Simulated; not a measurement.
# Ga2CdS4, a composed functional: a self-consistent calculation at fixed positions

Program: an electronic-structure code (development build), plane waves with its own PAW datasets. The cell matches entry 1537372 of the Crystallography Open Database, at 0.982 times its volume per atom.

## Input

Lengths are in Å, energies in eV and positions fractional. Keys for the starting density, mixing and convergence are left out.

```yaml
crystal:
  lattice:
    - [0.0, 5.542499, 0.0]
    - [5.542499, 0.0, 0.0]
    - [2.771249, 2.771249, -5.006737]
  atoms:
    - { symbol: Ga, position: [0.5, 0.5, 0.0] }
    - { symbol: Ga, position: [0.75, 0.25, 0.5] }
    - { symbol: Cd, position: [0.0, 0.0, 0.0] }
    - { symbol: S, position: [0.4, 0.41, 0.72] }
    - { symbol: S, position: [0.59, 0.12, 0.28] }
    - { symbol: S, position: [0.88, 0.87, 0.72] }
    - { symbol: S, position: [0.13, 0.6, 0.28] }
kpoints:
  mp_grid: { grid: [4, 4, 4], shift: [0.0, 0.0, 0.5] }
magnetization:
  spin_polarized: false
scf:
  occupations: { method: fermi_dirac }
  lower_state_search: "off"
hamiltonian:
  pseudopotentials: { kind: paw }
  xc:
    exchange: { pbe: { weight: 1.0, kappa: 1.169, mu: 0.2099 } }
    correlation: { pbe: { weight: 1.0, beta: 0.0478 } }
basis:
  ecutwfc: 420
```

## Result

- Free energy: -19457.0130 eV per cell, -2779.5733 eV per atom (its zero depends on the PAW datasets)
- Energy extrapolated to zero smearing: -19457.0130 eV per cell
- Valence electrons: 70
- k-points at the start of the run: 12
- Spin: not polarised

Electrons near each atom are the smooth valence density's integral over a sphere (radii in Å: Ga 1.40, Cd 1.40, S 1.32). The spheres may overlap, only waves up to 11 Å⁻¹ are summed, and the values aren't ionic charges.

| Atom | Electrons |
|---|---|
| Ga 1 | 12.27 |
| Ga 2 | 12.37 |
| Cd 3 | 18.82 |
| S 4 | 5.40 |
| S 5 | 5.40 |
| S 6 | 5.40 |
| S 7 | 5.40 |

Long-wave Fourier components of the smooth valence density, as its integral over the cell times exp(-iG·r), in electrons:

| h k l | d, Å | Re | Im |
|---|---|---|---|
| 0 0 1 | 5.007 | 13.6 | 0.00 |
| 0 1 0 | 4.849 | 4.82 | -10.5 |
| 0 1 1 | 4.849 | 4.82 | 10.5 |
| 1 0 0 | 4.849 | 4.82 | 10.5 |
| 1 0 1 | 4.849 | 4.82 | -10.5 |
| 1 -1 0 | 3.919 | 15.6 | 0.00 |
| 1 1 1 | 3.919 | 15.6 | 0.00 |
| 1 1 0 | 3.086 | 32.0 | 10.9 |
| 1 1 2 | 3.086 | 32.0 | -10.9 |
| 1 -1 1 | 3.086 | 32.0 | 10.9 |
| 1 -1 -1 | 3.086 | 32.0 | -10.9 |
| 0 1 2 | 2.859 | 5.06 | -8.80 |
| 0 1 -1 | 2.859 | 5.06 | 8.80 |
| 1 0 2 | 2.859 | 5.06 | 8.80 |

This state isn't known to be the ground state.
